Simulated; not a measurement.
# TiF3, r2SCAN: a self-consistent calculation at fixed positions

Program: an electronic-structure code (development build), plane waves with its own PAW datasets. The cell is a known structure type with other elements put in, at an estimated volume. It was generated, and needn't be a real material.

## Input

Lengths are in Å, energies in eV and positions fractional. Keys for the starting density, mixing and convergence are left out.

```yaml
crystal:
  lattice:
    - [3.96481199, 0.0, 0.0]
    - [0.0, 3.96481199, 0.0]
    - [0.0, 0.0, 3.96481199]
  atoms:
    - { symbol: Ti, position: [0.0, 0.0, 0.0], spin: 1.0 }
    - { symbol: F, position: [0.5, 0.0, 0.0] }
    - { symbol: F, position: [0.0, 0.5, 0.0] }
    - { symbol: F, position: [0.0, 0.0, 0.5] }
kpoints:
  mp_grid: { grid: [5, 5, 5], shift: [0.0, 0.0, 0.0] }
magnetization:
  spin_polarized: true
scf:
  occupations: { method: fermi_dirac }
hamiltonian:
  pseudopotentials: { kind: paw }
  xc: r2scan
basis:
  ecutwfc: 500
```

## Result

- Free energy: -4939.5009 eV per cell, -1234.8752 eV per atom (its zero depends on the PAW datasets)
- Energy extrapolated to zero smearing: -4939.4645 eV per cell
- Valence electrons: 33
- k-points at the start of the run: 10
- Spin: collinear
- Total spin moment of the cell: about 1.0 μB

Electrons near each atom are the smooth valence density's integral over a sphere (radii in Å: Ti 1.40, F 0.96). The spheres may overlap, only waves up to 11 Å⁻¹ are summed, and the values aren't ionic charges. The spin moments are the program's own, from other spheres that don't overlap.

| Atom | Electrons | Spin moment, μB |
|---|---|---|
| Ti 1 | 11.39 | 0.74 |
| F 2 | 6.77 | -0.01 |
| F 3 | 6.77 | -0.01 |
| F 4 | 6.77 | -0.01 |

Long-wave Fourier components of the smooth valence density, as its integral over the cell times exp(-iG·r), in electrons:

| h k l | d, Å | Re | Im |
|---|---|---|---|
| 0 0 1 | 3.965 | 14.6 | 0.00 |
| 0 1 0 | 3.965 | 14.6 | 0.00 |
| 1 0 0 | 3.965 | 14.6 | 0.00 |
| 0 1 1 | 2.804 | 1.48 | 0.00 |
| 0 1 -1 | 2.804 | 1.48 | 0.00 |
| 1 0 1 | 2.804 | 1.48 | 0.00 |
| 1 0 -1 | 2.804 | 1.48 | 0.00 |
| 1 1 0 | 2.804 | 1.48 | 0.00 |
| 1 -1 0 | 2.804 | 1.48 | 0.00 |
| 1 1 1 | 2.289 | -8.03 | 0.00 |
| 1 1 -1 | 2.289 | -8.03 | 0.00 |
| 1 -1 1 | 2.289 | -8.03 | 0.00 |
| 1 -1 -1 | 2.289 | -8.03 | 0.00 |
| 0 0 2 | 1.982 | 16.7 | 0.00 |

This state isn't known to be the ground state.
